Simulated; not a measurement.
# Ag4Hg2S3Se, a composed functional: a self-consistent calculation at fixed positions

Program: an electronic-structure code (development build), plane waves with its own PAW datasets. The cell is a crystal's, with a point defect. It was generated, and needn't be a real material.

## Input

Lengths are in Å, energies in eV and positions fractional. Keys for the starting density, mixing and convergence are left out.

```yaml
crystal:
  lattice:
    - [4.172783, 0.038588, 0.006563]
    - [0.07647, 8.105657, 0.027124]
    - [-1.991083, 0.002804, 6.261311]
  atoms:
    - { symbol: Ag, position: [0.627669, 0.151585, 0.40337] }
    - { symbol: Ag, position: [0.381373, 0.647211, 0.088624] }
    - { symbol: Ag, position: [0.378789, 0.844328, 0.596017] }
    - { symbol: Ag, position: [0.617485, 0.34358, 0.906824] }
    - { symbol: Hg, position: [0.986692, 0.001146, 0.996095] }
    - { symbol: Hg, position: [0.001168, 0.505988, 0.502576] }
    - { symbol: S, position: [0.204295, 0.366116, 0.228298] }
    - { symbol: Se, position: [0.794345, 0.8681, 0.267992] }
    - { symbol: S, position: [0.790549, 0.628181, 0.765949] }
    - { symbol: S, position: [0.195853, 0.125048, 0.725638] }
kpoints:
  mp_grid: { grid: [5, 3, 3], shift: [0.0, 0.0, 0.5] }
magnetization:
  spin_polarized: false
scf:
  occupations: { method: fermi_dirac }
  lower_state_search: "off"
hamiltonian:
  pseudopotentials: { kind: paw }
  xc: { exchange: rpbe, correlation: lyp }
total_charge: -2
basis:
  ecutwfc: 420
```

## Result

- Free energy: -66177.8631 eV per cell, -6617.7863 eV per atom (its zero depends on the PAW datasets)
- Energy extrapolated to zero smearing: -66177.7938 eV per cell
- Valence electrons: 152
- k-points at the start of the run: 23
- Spin: not polarised

Electrons near each atom are the smooth valence density's integral over a sphere (radii in Å: Ag 1.40, Hg 1.40, S 1.32, Se 1.40). The spheres may overlap, only waves up to 11 Å⁻¹ are summed, and the values aren't ionic charges.

| Atom | Electrons |
|---|---|
| Ag 1 | 18.14 |
| Ag 2 | 18.11 |
| Ag 3 | 18.14 |
| Ag 4 | 18.07 |
| Hg 5 | 18.79 |
| Hg 6 | 18.78 |
| S 7 | 5.43 |
| Se 8 | 15.30 |
| S 9 | 5.49 |
| S 10 | 5.45 |

Long-wave Fourier components of the smooth valence density, as its integral over the cell times exp(-iG·r), in electrons:

| h k l | d, Å | Re | Im |
|---|---|---|---|
| 0 1 0 | 8.104 | 6.33 | 7.38 |
| 0 0 1 | 6.264 | -0.57 | -8.35 |
| 0 1 1 | 4.973 | 5.76 | -8.09 |
| 0 1 -1 | 4.940 | -5.76 | 4.08 |
| 0 2 0 | 4.052 | 8.19 | 6.61 |
| 1 0 0 | 3.978 | -6.21 | 10.1 |
| 1 0 -1 | 3.938 | -10.9 | 2.09 |
| 1 1 0 | 3.599 | 18.7 | 9.60 |
| 1 1 -1 | 3.564 | 18.7 | -4.57 |
| 1 -1 0 | 3.543 | -13.8 | 5.77 |
| 1 -1 -1 | 3.521 | 22.0 | 8.76 |
| 0 2 1 | 3.413 | -6.98 | 0.17 |
| 0 2 -1 | 3.392 | 7.78 | -0.86 |
| 0 0 2 | 3.132 | 26.7 | 2.02 |

This state isn't known to be the ground state.
